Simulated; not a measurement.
# O2Si4N4, a composed functional: a self-consistent calculation at fixed positions

Program: an electronic-structure code (development build), plane waves with its own PAW datasets. The cell matches entry 2300529 of the Crystallography Open Database, at 1.043 times its volume per atom.

## Input

Lengths are in Å, energies in eV and positions fractional. Keys for the starting density, mixing and convergence are left out.

```yaml
crystal:
  lattice:
    - [4.48651803, 2.76483512, 0.0]
    - [4.48651803, -2.76483512, 0.0]
    - [0.0, 0.0, -4.89272363]
  atoms:
    - { symbol: O, position: [0.217, 0.783, 0.77] }
    - { symbol: O, position: [0.783, 0.217, 0.27] }
    - { symbol: Si, position: [0.326, 0.032, 0.703] }
    - { symbol: Si, position: [0.674, 0.968, 0.203] }
    - { symbol: Si, position: [0.968, 0.674, 0.703] }
    - { symbol: Si, position: [0.032, 0.326, 0.203] }
    - { symbol: "N", position: [0.3419, 0.0879, 0.36] }
    - { symbol: "N", position: [0.6581, 0.9121, 0.86] }
    - { symbol: "N", position: [0.9121, 0.6581, 0.36] }
    - { symbol: "N", position: [0.0879, 0.3419, 0.86] }
kpoints:
  mp_grid: { grid: [4, 4, 4], shift: [0.0, 0.0, 0.0] }
magnetization:
  spin_polarized: false
scf:
  occupations: { method: fermi_dirac }
  lower_state_search: "off"
hamiltonian:
  pseudopotentials: { kind: paw }
  xc: { exchange: { slater: 0.34, rpbe: 0.66 }, correlation: pbe }
basis:
  ecutwfc: 420
```

## Result

- Free energy: -5147.2087 eV per cell, -514.7209 eV per atom (its zero depends on the PAW datasets)
- Energy extrapolated to zero smearing: -5147.2087 eV per cell
- Valence electrons: 48
- k-points at the start of the run: 21
- Spin: not polarised

Electrons near each atom are the smooth valence density's integral over a sphere (radii in Å: O 0.95, Si 1.40, N 1.02). The spheres may overlap, only waves up to 11 Å⁻¹ are summed, and the values aren't ionic charges.

| Atom | Electrons |
|---|---|
| O 1 | 5.88 |
| O 2 | 5.88 |
| Si 3 | 5.84 |
| Si 4 | 5.84 |
| Si 5 | 5.84 |
| Si 6 | 5.84 |
| N 7 | 5.33 |
| N 8 | 5.33 |
| N 9 | 5.33 |
| N 10 | 5.33 |

Long-wave Fourier components of the smooth valence density, as its integral over the cell times exp(-iG·r), in electrons:

| h k l | d, Å | Re | Im |
|---|---|---|---|
| 0 1 0 | 4.708 | 7.09 | 0.00 |
| 1 0 0 | 4.708 | 7.09 | 0.00 |
| 1 1 0 | 4.487 | -9.96 | 0.00 |
| 0 1 1 | 3.392 | -9.10 | -0.87 |
| 0 1 -1 | 3.392 | 9.10 | -0.87 |
| 1 0 1 | 3.392 | 9.10 | 0.87 |
| 1 0 -1 | 3.392 | -9.10 | 0.87 |
| 1 -1 0 | 2.765 | -8.90 | 0.00 |
| 1 2 0 | 2.631 | -5.11 | 0.00 |
| 2 1 0 | 2.631 | -5.11 | 0.00 |
| 0 0 2 | 2.446 | -11.2 | 12.6 |
| 1 -1 1 | 2.407 | -4.25 | 7.54 |
| 1 -1 -1 | 2.407 | 4.25 | 7.54 |
| 0 2 0 | 2.354 | -6.36 | 0.00 |

This state isn't known to be the ground state.
